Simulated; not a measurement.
# VF6Cs2Tl, PBE: a self-consistent calculation at fixed positions

Program: an electronic-structure code (development build), plane waves with its own PAW datasets. The cell is strained, with displaced atoms. It was generated, and needn't be a real material.

## Input

Lengths are in Å, energies in eV and positions fractional. Keys for the starting density, mixing and convergence are left out.

```yaml
crystal:
  lattice:
    - [-0.139091, 4.65529, 4.657376]
    - [4.422073, -0.141232, 4.659517]
    - [4.344956, 4.580314, -0.064115]
  atoms:
    - { symbol: V, position: [0.008311, 0.994093, 0.990574] }
    - { symbol: F, position: [0.772381, 0.220147, 0.214223] }
    - { symbol: F, position: [0.209017, 0.792504, 0.194883] }
    - { symbol: F, position: [0.207411, 0.786817, 0.772462] }
    - { symbol: F, position: [0.789494, 0.208424, 0.790731] }
    - { symbol: F, position: [0.215845, 0.206887, 0.797685] }
    - { symbol: F, position: [0.790954, 0.793136, 0.217787] }
    - { symbol: Cs, position: [0.253303, 0.238158, 0.255517] }
    - { symbol: Cs, position: [0.742758, 0.753847, 0.752592] }
    - { symbol: Tl, position: [0.497848, 0.487491, 0.510575] }
kpoints:
  mp_grid: { grid: [4, 4, 4], shift: [0.5, 0.0, 0.0] }
magnetization:
  spin_polarized: false
scf:
  occupations: { method: fermi_dirac }
  lower_state_search: "off"
hamiltonian:
  pseudopotentials: { kind: paw }
  xc: pbe
basis:
  ecutwfc: 420
```

## Result

- Free energy: -30557.3404 eV per cell, -3055.7340 eV per atom (its zero depends on the PAW datasets)
- Energy extrapolated to zero smearing: -30557.1512 eV per cell
- Valence electrons: 86
- k-points at the start of the run: 32
- Spin: not polarised

Electrons near each atom are the smooth valence density's integral over a sphere (radii in Å: V 1.40, F 0.96, Cs 1.40, Tl 1.40). The spheres may overlap, only waves up to 11 Å⁻¹ are summed, and the values aren't ionic charges.

| Atom | Electrons |
|---|---|
| V 1 | 12.95 |
| F 2 | 6.70 |
| F 3 | 6.71 |
| F 4 | 6.72 |
| F 5 | 6.70 |
| F 6 | 6.70 |
| F 7 | 6.70 |
| Cs 8 | 6.69 |
| Cs 9 | 6.69 |
| Tl 10 | 11.17 |

Long-wave Fourier components of the smooth valence density, as its integral over the cell times exp(-iG·r), in electrons:

| h k l | d, Å | Re | Im |
|---|---|---|---|
| 1 0 0 | 5.404 | 9.16 | -0.54 |
| 0 1 0 | 5.403 | 10.9 | -0.48 |
| 0 0 1 | 5.281 | 9.99 | 1.39 |
| 1 1 1 | 5.185 | 9.97 | 0.35 |
| 1 1 0 | 4.690 | 23.5 | 1.12 |
| 1 0 1 | 4.684 | 23.8 | -0.38 |
| 0 1 1 | 4.449 | 22.7 | 0.76 |
| 0 1 -1 | 3.339 | 15.4 | 0.52 |
| 1 -1 0 | 3.305 | 14.4 | -2.58 |
| 2 1 1 | 3.290 | 14.8 | 2.52 |
| 1 0 -1 | 3.251 | 13.7 | -1.07 |
| 1 2 1 | 3.205 | 13.8 | 2.26 |
| 1 1 2 | 3.152 | 13.7 | -3.04 |
| 1 -1 1 | 2.857 | -1.48 | 0.31 |

This state isn't known to be the ground state.
